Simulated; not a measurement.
# Rb3Au3Sb, PBE: a self-consistent calculation at fixed positions

Program: an electronic-structure code (development build), plane waves with its own PAW datasets. The cell is a crystal's, with a point defect. It was generated, and needn't be a real material.

## Input

Lengths are in Å, energies in eV and positions fractional. Keys for the starting density, mixing and convergence are left out.

```yaml
crystal:
  lattice:
    - [3.272314, 5.657618, -0.009684]
    - [-3.247459, 5.643268, 0.043771]
    - [-3.315728, 1.898387, 7.258065]
  atoms:
    - { symbol: Rb, position: [0.508101, 0.994278, 0.507733] }
    - { symbol: Rb, position: [0.080586, 0.835682, 0.245515] }
    - { symbol: Rb, position: [0.925652, 0.159177, 0.755222] }
    - { symbol: Au, position: [0.508031, 0.482652, 0.012238] }
    - { symbol: Au, position: [0.00969, 0.489938, 0.011403] }
    - { symbol: Au, position: [0.503381, 0.005373, 0.995863] }
    - { symbol: Sb, position: [0.245777, 0.505083, 0.740483] }
kpoints:
  mp_grid: { grid: [4, 4, 3], shift: [0.5, 0.5, 0.0] }
magnetization:
  spin_polarized: false
scf:
  occupations: { method: fermi_dirac }
  lower_state_search: "off"
hamiltonian:
  pseudopotentials: { kind: paw }
  xc: pbe
basis:
  ecutwfc: 420
```

## Result

- Free energy: -55735.5412 eV per cell, -7962.2202 eV per atom (its zero depends on the PAW datasets)
- Energy extrapolated to zero smearing: -55735.4843 eV per cell
- Valence electrons: 99
- k-points at the start of the run: 24
- Spin: not polarised

Electrons near each atom are the smooth valence density's integral over a sphere (radii in Å: Rb 1.40, Au 1.40, Sb 1.40). The spheres may overlap, only waves up to 11 Å⁻¹ are summed, and the values aren't ionic charges.

| Atom | Electrons |
|---|---|
| Rb 1 | 7.44 |
| Rb 2 | 7.46 |
| Rb 3 | 7.46 |
| Au 4 | 17.70 |
| Au 5 | 17.70 |
| Au 6 | 17.74 |
| Sb 7 | 13.19 |

Long-wave Fourier components of the smooth valence density, as its integral over the cell times exp(-iG·r), in electrons:

| h k l | d, Å | Re | Im |
|---|---|---|---|
| 0 0 1 | 7.225 | 44.4 | 11.7 |
| 0 1 1 | 5.478 | -11.0 | -12.8 |
| 1 1 0 | 5.459 | -11.3 | 14.4 |
| 1 0 0 | 5.459 | -10.8 | -12.2 |
| 1 0 -1 | 5.039 | -15.2 | 0.88 |
| 1 1 1 | 5.023 | -14.7 | 0.05 |
| 0 1 0 | 4.965 | -14.7 | -2.45 |
| 0 1 2 | 3.940 | -3.15 | 2.71 |
| 1 1 -1 | 3.899 | -3.27 | 1.42 |
| 1 0 1 | 3.892 | -2.85 | 0.45 |
| 0 0 2 | 3.612 | 24.7 | -5.08 |
| 1 0 -2 | 3.460 | -25.2 | 10.4 |
| 1 1 2 | 3.450 | -24.7 | -8.49 |
| 0 1 -1 | 3.408 | -24.4 | 4.17 |

This state isn't known to be the ground state.
